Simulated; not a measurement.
# Ir2Th, PBE: a self-consistent calculation at fixed positions

Program: an electronic-structure code (development build), plane waves with its own PAW datasets. The cell is a known structure type with other elements put in, then strained and with its atoms displaced. It was generated, and needn't be a real material.

## Input

Lengths are in Å, energies in eV and positions fractional. Keys for the starting density, mixing and convergence are left out.

```yaml
crystal:
  lattice:
    - [2.078218, 3.64243, -0.048979]
    - [-2.143709, 3.680241, -0.041769]
    - [-0.006991, -0.050802, 3.915573]
  atoms:
    - { symbol: Ir, position: [0.325595, 0.351796, 0.489069] }
    - { symbol: Ir, position: [0.671479, 0.689316, 0.505015] }
    - { symbol: Th, position: [0.006721, 0.052167, 0.017269] }
kpoints:
  mp_grid: { grid: [5, 5, 5], shift: [0.0, 0.5, 0.0] }
magnetization:
  spin_polarized: false
scf:
  occupations: { method: fermi_dirac }
  lower_state_search: "off"
hamiltonian:
  pseudopotentials: { kind: paw }
  xc: pbe
basis:
  ecutwfc: 420
```

## Result

- Free energy: -37106.1440 eV per cell, -12368.7147 eV per atom (its zero depends on the PAW datasets)
- Energy extrapolated to zero smearing: -37106.1186 eV per cell
- Valence electrons: 46
- k-points at the start of the run: 63
- Spin: not polarised

Electrons near each atom are the smooth valence density's integral over a sphere (radii in Å: Ir 1.40, Th 1.40). The spheres may overlap, only waves up to 11 Å⁻¹ are summed, and the values aren't ionic charges.

| Atom | Electrons |
|---|---|
| Ir 1 | 16.43 |
| Ir 2 | 16.42 |
| Th 3 | 8.62 |

Long-wave Fourier components of the smooth valence density, as its integral over the cell times exp(-iG·r), in electrons:

| h k l | d, Å | Re | Im |
|---|---|---|---|
| 0 0 1 | 3.915 | -18.7 | -1.14 |
| 0 1 0 | 3.686 | -6.27 | -0.31 |
| 1 1 0 | 3.660 | -7.69 | -0.47 |
| 1 0 0 | 3.629 | -5.55 | -0.33 |
| 1 1 -1 | 2.708 | 11.8 | -2.03 |
| 0 1 -1 | 2.696 | 12.2 | -2.04 |
| 1 0 -1 | 2.683 | 11.9 | 0.11 |
| 0 1 1 | 2.671 | 10.4 | -2.09 |
| 1 0 1 | 2.640 | 10.0 | -0.22 |
| 1 1 1 | 2.640 | 12.6 | -2.32 |
| 1 2 0 | 2.129 | 13.4 | -3.99 |
| 1 -1 0 | 2.111 | 13.7 | 2.10 |
| 2 1 0 | 2.096 | 13.4 | -1.86 |
| 0 0 2 | 1.957 | 11.4 | 0.21 |

This state isn't known to be the ground state.
